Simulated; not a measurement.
# TaFe2S4, PBEsol +U with spin-orbit coupling: a self-consistent calculation at fixed positions

Program: an electronic-structure code (development build), plane waves with its own PAW datasets. The cell is a known structure type with other elements put in, at an estimated volume. It was generated, and needn't be a real material.

## Input

Lengths are in Å, energies in eV and positions fractional. Keys for the starting density, mixing and convergence are left out.

```yaml
crystal:
  lattice:
    - [0.0, 5.36055, 0.0]
    - [5.36055, 0.0, 0.0]
    - [2.680275, 2.680275, -4.956925]
  atoms:
    - { symbol: Ta, position: [0.0, 0.0, 0.0] }
    - { symbol: Fe, position: [0.0, 0.5, 0.0], spin: 4, spin_axis: [0.49034, 0.0218, 0.87126] }
    - { symbol: Fe, position: [0.5, 0.0, 0.0], spin: 4, spin_axis: [0.32381, 0.83589, -0.4432] }
    - { symbol: S, position: [0.357, 0.357, 0.7622] }
    - { symbol: S, position: [0.643, 0.1192, 0.2378] }
    - { symbol: S, position: [0.8808, 0.8808, 0.7622] }
    - { symbol: S, position: [0.1192, 0.643, 0.2378] }
kpoints:
  mp_grid: { grid: [4, 4, 4], shift: [0.0, 0.0, 0.0] }
magnetization:
  noncollinear: true
  spin_orbit: true
scf:
  occupations: { method: fermi_dirac, width: 0.0151 }
hamiltonian:
  pseudopotentials: { kind: paw_fr }
  xc: pbesol
  hubbard:
    projectors: all-electron-ortho-atomic
    sites: [{ species: Fe, l: d, u: 2.27, j: 0.71 }]
basis:
  ecutwfc: 420
```

## Result

- Free energy: -22267.1757 eV per cell, -3181.0251 eV per atom (its zero depends on the PAW datasets)
- Energy extrapolated to zero smearing: -22267.1755 eV per cell
- Valence electrons: 69
- k-points at the start of the run: 64
- Spin: spinor wavefunctions
- Total spin moment of the cell: about (0.0, 0.0, -1.0) μB

Electrons near each atom are the smooth valence density's integral over a sphere (radii in Å: Ta 1.40, Fe 1.40, S 1.32). The spheres may overlap, only waves up to 11 Å⁻¹ are summed, and the values aren't ionic charges. The spin moments are the program's own, under a smooth weight round each atom that overlaps its neighbours', so an atom can show some of a neighbour's spin and they needn't add up to the total.

| Atom | Electrons | Spin moment (x, y, z), μB |
|---|---|---|
| Ta 1 | 12.38 | 0.00, 0.00, -0.05 |
| Fe 2 | 16.10 | -0.01, -0.06, 2.12 |
| Fe 3 | 16.03 | 0.01, 0.07, -2.77 |
| S 4 | 5.70 | 0.00, 0.00, -0.05 |
| S 5 | 5.70 | 0.00, 0.00, -0.05 |
| S 6 | 5.70 | 0.00, 0.00, -0.05 |
| S 7 | 5.70 | 0.00, 0.00, -0.05 |

Eigenvalues of the Hubbard occupation matrices (spin and orbital together):

- Fe 2 3d: 0.09 0.17 0.21 0.85 0.86 0.86 0.89 0.91 0.94 0.98
- Fe 3 3d: 0.21 0.23 0.24 0.27 0.84 0.92 0.96 0.97 0.97 0.99

Long-wave Fourier components of the smooth valence density, as its integral over the cell times exp(-iG·r), in electrons:

| h k l | d, Å | Re | Im |
|---|---|---|---|
| 0 0 1 | 4.957 | 39.0 | 0.00 |
| 0 1 0 | 4.715 | 10.5 | 0.00 |
| 0 1 1 | 4.715 | 10.5 | 0.00 |
| 1 0 0 | 4.715 | 10.6 | 0.00 |
| 1 0 1 | 4.715 | 10.6 | 0.00 |
| 1 1 1 | 3.791 | -17.0 | 0.00 |
| 1 -1 0 | 3.791 | -17.0 | 0.00 |
| 1 1 0 | 3.011 | -16.2 | 10.5 |
| 1 1 2 | 3.011 | -16.2 | -10.5 |
| 1 -1 1 | 3.011 | -16.2 | 10.5 |
| 1 -1 -1 | 3.011 | -16.2 | -10.5 |
| 0 1 2 | 2.813 | 5.71 | 0.00 |
| 0 1 -1 | 2.813 | 5.71 | 0.00 |
| 1 0 2 | 2.813 | 5.78 | 0.00 |

This state isn't known to be the ground state.
